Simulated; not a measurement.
# Si, r2SCAN: a self-consistent calculation at fixed positions

Program: an electronic-structure code (development build), plane waves with its own PAW datasets. The system is an isolated atom, molecule or cluster in a periodic box.

## Input

Lengths are in Å, energies in eV and positions fractional. Keys for the starting density, mixing and convergence are left out.

```yaml
crystal:
  lattice:
    - [9.452648, 0.0, 0.0]
    - [0.0, 8.55171, 0.0]
    - [0.0, 0.0, 10.954589]
  atoms:
    - { symbol: Si, position: [0.696098, 0.436318, 0.34523] }
kpoints:
  mp_grid: { grid: [1, 1, 1], shift: [0.0, 0.0, 0.0] }
magnetization:
  spin_polarized: false
scf:
  occupations: { method: fermi_dirac }
  lower_state_search: "off"
hamiltonian:
  pseudopotentials: { kind: paw }
  xc: r2scan
basis:
  ecutwfc: 500
```

## Result

- Free energy: -633.4947 eV per cell, -633.4947 eV per atom (its zero depends on the PAW datasets)
- Energy extrapolated to zero smearing: -633.3038 eV per cell
- Valence electrons: 4
- k-points at the start of the run: 1
- Spin: not polarised

Electrons near each atom are the smooth valence density's integral over a sphere (radii in Å: Si 1.40). The spheres may overlap, only waves up to 11 Å⁻¹ are summed, and the values aren't ionic charges.

| Atom | Electrons |
|---|---|
| Si 1 | 2.53 |

Long-wave Fourier components of the smooth valence density, as its integral over the cell times exp(-iG·r), in electrons:

| h k l | d, Å | Re | Im |
|---|---|---|---|
| 0 0 1 | 10.955 | -2.01 | -2.95 |
| 1 0 0 | 9.453 | -1.14 | 3.25 |
| 0 1 0 | 8.552 | -3.07 | -1.30 |
| 1 0 1 | 7.157 | 2.98 | -0.79 |
| 1 0 -1 | 7.157 | -1.82 | -2.48 |
| 0 1 1 | 6.741 | 0.59 | 2.93 |
| 0 1 -1 | 6.741 | 2.51 | -1.62 |
| 1 1 0 | 6.342 | 1.94 | -2.13 |
| 1 -1 0 | 6.342 | -0.18 | -2.87 |
| 1 1 1 | 5.488 | -2.56 | -0.36 |
| 1 1 -1 | 5.488 | 0.60 | 2.51 |
| 1 -1 1 | 5.488 | -2.04 | 1.58 |
| 1 -1 -1 | 5.488 | 2.22 | 1.32 |
| 0 0 2 | 5.477 | -0.94 | 2.39 |

This state isn't known to be the ground state.
